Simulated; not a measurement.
# C4S8, r2SCAN: a self-consistent calculation at fixed positions

Program: an electronic-structure code (development build), plane waves with its own PAW datasets. The cell is strained, with displaced atoms. It was generated, and needn't be a real material.

## Input

Lengths are in Å, energies in eV and positions fractional. Keys for the starting density, mixing and convergence are left out.

```yaml
crystal:
  lattice:
    - [6.334189, 5.503576, -0.02743]
    - [3.180937, -2.767641, 0.011096]
    - [3.170767, 2.791627, -8.974607]
  atoms:
    - { symbol: C, position: [0.240949, 0.005565, 0.497411] }
    - { symbol: C, position: [0.73148, 0.042115, 0.513395] }
    - { symbol: C, position: [0.264628, 0.492035, 0.986843] }
    - { symbol: C, position: [0.736892, 0.516083, 0.983491] }
    - { symbol: S, position: [0.167109, 0.790785, 0.873367] }
    - { symbol: S, position: [0.661157, 0.782634, 0.874813] }
    - { symbol: S, position: [0.4693, 0.705199, 0.352012] }
    - { symbol: S, position: [0.979383, 0.680695, 0.377483] }
    - { symbol: S, position: [0.318474, 0.228946, 0.130902] }
    - { symbol: S, position: [0.830197, 0.206909, 0.116277] }
    - { symbol: S, position: [0.044817, 0.309523, 0.618577] }
    - { symbol: S, position: [0.55168, 0.299989, 0.611785] }
kpoints:
  mp_grid: { grid: [3, 4, 2], shift: [0.5, 0.5, 0.0] }
magnetization:
  spin_polarized: false
scf:
  occupations: { method: fermi_dirac }
  lower_state_search: "off"
hamiltonian:
  pseudopotentials: { kind: paw }
  xc: r2scan
basis:
  ecutwfc: 500
```

## Result

- Free energy: -8231.8257 eV per cell, -685.9855 eV per atom (its zero depends on the PAW datasets)
- Energy extrapolated to zero smearing: -8231.8151 eV per cell
- Valence electrons: 64
- k-points at the start of the run: 12
- Spin: not polarised

Electrons near each atom are the smooth valence density's integral over a sphere (radii in Å: C 1.06, S 1.32). The spheres may overlap, only waves up to 11 Å⁻¹ are summed, and the values aren't ionic charges.

| Atom | Electrons |
|---|---|
| C 1 | 3.16 |
| C 2 | 3.40 |
| C 3 | 3.24 |
| C 4 | 3.33 |
| S 5 | 4.98 |
| S 6 | 5.23 |
| S 7 | 4.88 |
| S 8 | 4.80 |
| S 9 | 5.00 |
| S 10 | 4.86 |
| S 11 | 5.02 |
| S 12 | 5.35 |

Long-wave Fourier components of the smooth valence density, as its integral over the cell times exp(-iG·r), in electrons:

| h k l | d, Å | Re | Im |
|---|---|---|---|
| 0 0 1 | 8.961 | 0.05 | -0.04 |
| 1 0 1 | 7.560 | -1.84 | 0.52 |
| 1 0 0 | 7.518 | -0.44 | -0.43 |
| 1 0 2 | 4.867 | 1.44 | 0.74 |
| 1 0 -1 | 4.834 | 0.29 | -0.35 |
| 0 0 2 | 4.480 | 11.9 | 0.70 |
| 0 1 0 | 4.175 | -2.05 | -0.68 |
| 2 0 1 | 4.155 | -1.37 | 0.85 |
| 1 1 0 | 3.867 | 0.36 | -0.22 |
| 1 1 1 | 3.863 | 0.09 | -0.23 |
| 0 1 -1 | 3.794 | -4.73 | 1.34 |
| 2 0 2 | 3.780 | -4.98 | -0.46 |
| 0 1 1 | 3.776 | -5.25 | 1.56 |
| 2 0 0 | 3.759 | -5.50 | -3.10 |

This state isn't known to be the ground state.
